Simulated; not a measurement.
# FeZn11F24, PBE +U: a self-consistent calculation at fixed positions

Program: an electronic-structure code (development build), plane waves with its own PAW datasets. The cell is a crystal's, with a point defect. It was generated, and needn't be a real material.

## Input

Lengths are in Å, energies in eV and positions fractional. Keys for the starting density, mixing and convergence are left out.

```yaml
crystal:
  lattice:
    - [4.76952118, 4.76952118, 0.0]
    - [-4.76952118, 4.76952118, 0.0]
    - [0.0, 0.0, 9.44365194]
  atoms:
    - { symbol: Fe, position: [0.0, 0.0, 0.0], spin: 4.0 }
    - { symbol: Zn, position: [0.0, 0.0, 0.333333333] }
    - { symbol: Zn, position: [0.0, 0.0, 0.666666667] }
    - { symbol: Zn, position: [0.5, 0.5, 0.0] }
    - { symbol: Zn, position: [0.5, 0.5, 0.333333333] }
    - { symbol: Zn, position: [0.5, 0.5, 0.666666667] }
    - { symbol: Zn, position: [0.5, 0.0, 0.166666667] }
    - { symbol: Zn, position: [0.5, 0.0, 0.5] }
    - { symbol: Zn, position: [0.5, 0.0, 0.833333333] }
    - { symbol: Zn, position: [0.0, 0.5, 0.166666667] }
    - { symbol: Zn, position: [0.0, 0.5, 0.5] }
    - { symbol: Zn, position: [0.0, 0.5, 0.833333333] }
    - { symbol: F, position: [0.321677014, 0.0, 0.0] }
    - { symbol: F, position: [0.304, 0.0, 0.333333333] }
    - { symbol: F, position: [0.304, 0.0, 0.666666667] }
    - { symbol: F, position: [0.804, 0.5, 0.0] }
    - { symbol: F, position: [0.804, 0.5, 0.333333333] }
    - { symbol: F, position: [0.804, 0.5, 0.666666667] }
    - { symbol: F, position: [0.678322986, 0.0, 0.0] }
    - { symbol: F, position: [0.696, 0.0, 0.333333333] }
    - { symbol: F, position: [0.696, 0.0, 0.666666667] }
    - { symbol: F, position: [0.196, 0.5, 0.0] }
    - { symbol: F, position: [0.196, 0.5, 0.333333333] }
    - { symbol: F, position: [0.196, 0.5, 0.666666667] }
    - { symbol: F, position: [0.5, 0.696, 0.166666667] }
    - { symbol: F, position: [0.5, 0.696, 0.5] }
    - { symbol: F, position: [0.5, 0.696, 0.833333333] }
    - { symbol: F, position: [0.0, 0.207369375, 0.176334503] }
    - { symbol: F, position: [0.0, 0.196, 0.5] }
    - { symbol: F, position: [0.0, 0.207369375, 0.823665497] }
    - { symbol: F, position: [0.5, 0.304, 0.166666667] }
    - { symbol: F, position: [0.5, 0.304, 0.5] }
    - { symbol: F, position: [0.5, 0.304, 0.833333333] }
    - { symbol: F, position: [0.0, 0.792630625, 0.176334503] }
    - { symbol: F, position: [0.0, 0.804, 0.5] }
    - { symbol: F, position: [0.0, 0.792630625, 0.823665497] }
kpoints:
  mp_grid: { grid: [3, 3, 2], shift: [0.0, 0.0, 0.5] }
magnetization:
  spin_polarized: true
scf:
  occupations: { method: fermi_dirac }
hamiltonian:
  pseudopotentials: { kind: paw }
  xc: pbe
  hubbard:
    projectors: all-electron-ortho-atomic
    sites: [{ species: Fe, l: d, u_eff: 3.0 }]
basis:
  ecutwfc: 420
total_charge: 2
```

## Result

- Free energy: -60412.1412 eV per cell, -1678.1150 eV per atom (its zero depends on the PAW datasets)
- Energy extrapolated to zero smearing: -60411.9715 eV per cell
- Valence electrons: 314
- k-points at the start of the run: 4
- Spin: collinear

Electrons near each atom are the smooth valence density's integral over a sphere (radii in Å: Fe 1.40, Zn 1.40, F 0.96). The spheres may overlap, only waves up to 11 Å⁻¹ are summed, and the values aren't ionic charges. The spin moments are the program's own, from other spheres that don't overlap.

| Atom | Electrons | Spin moment, μB |
|---|---|---|
| Fe 1 | 14.63 | 4.09 |
| Zn 2 | 11.46 | 0.00 |
| Zn 3 | 11.46 | 0.00 |
| Zn 4 | 11.43 | 0.00 |
| Zn 5 | 11.41 | 0.00 |
| Zn 6 | 11.41 | 0.00 |
| Zn 7 | 11.57 | 0.01 |
| Zn 8 | 11.40 | 0.00 |
| Zn 9 | 11.57 | 0.01 |
| Zn 10 | 11.57 | 0.01 |
| Zn 11 | 11.40 | 0.00 |
| Zn 12 | 11.57 | 0.01 |
| F 13 | 6.72 | 0.08 |
| F 14 | 6.72 | 0.00 |
| F 15 | 6.72 | 0.00 |
| F 16 | 6.72 | 0.00 |
| F 17 | 6.71 | 0.01 |
| F 18 | 6.71 | 0.01 |
| F 19 | 6.72 | 0.08 |
| F 20 | 6.72 | 0.00 |
| F 21 | 6.72 | 0.00 |
| F 22 | 6.72 | 0.00 |
| F 23 | 6.71 | 0.01 |
| F 24 | 6.71 | 0.01 |
| F 25 | 6.72 | 0.00 |
| F 26 | 6.71 | 0.00 |
| F 27 | 6.72 | 0.00 |
| F 28 | 6.70 | 0.08 |
| F 29 | 6.71 | 0.00 |
| F 30 | 6.70 | 0.08 |
| F 31 | 6.72 | 0.00 |
| F 32 | 6.71 | 0.00 |
| F 33 | 6.72 | 0.00 |
| F 34 | 6.70 | 0.08 |
| F 35 | 6.71 | 0.00 |
| F 36 | 6.70 | 0.08 |

Eigenvalues of the Hubbard occupation matrices (spin up; spin down):

- Fe 1 3d: 0.99 0.99 0.99 1.00 1.00; 0.07 0.07 0.09 0.24 0.25

Long-wave Fourier components of the smooth valence density, as its integral over the cell times exp(-iG·r), in electrons:

| h k l | d, Å | Re | Im |
|---|---|---|---|
| 0 0 1 | 9.444 | 2.12 | 0.00 |
| 0 1 0 | 6.745 | 1.57 | 0.00 |
| 1 0 0 | 6.745 | 2.03 | 0.00 |
| 0 1 1 | 5.489 | 1.97 | 0.00 |
| 0 1 -1 | 5.489 | 1.97 | 0.00 |
| 1 0 1 | 5.489 | 0.55 | 0.00 |
| 1 0 -1 | 5.489 | 0.55 | 0.00 |
| 1 1 0 | 4.769 | 0.16 | 0.00 |
| 1 -1 0 | 4.769 | 0.16 | 0.00 |
| 0 0 2 | 4.722 | 0.60 | 0.00 |
| 1 1 1 | 4.257 | 0.63 | 0.00 |
| 1 1 -1 | 4.257 | 0.63 | 0.00 |
| 1 -1 1 | 4.257 | 0.63 | 0.00 |
| 1 -1 -1 | 4.257 | 0.63 | 0.00 |

This state isn't known to be the ground state.
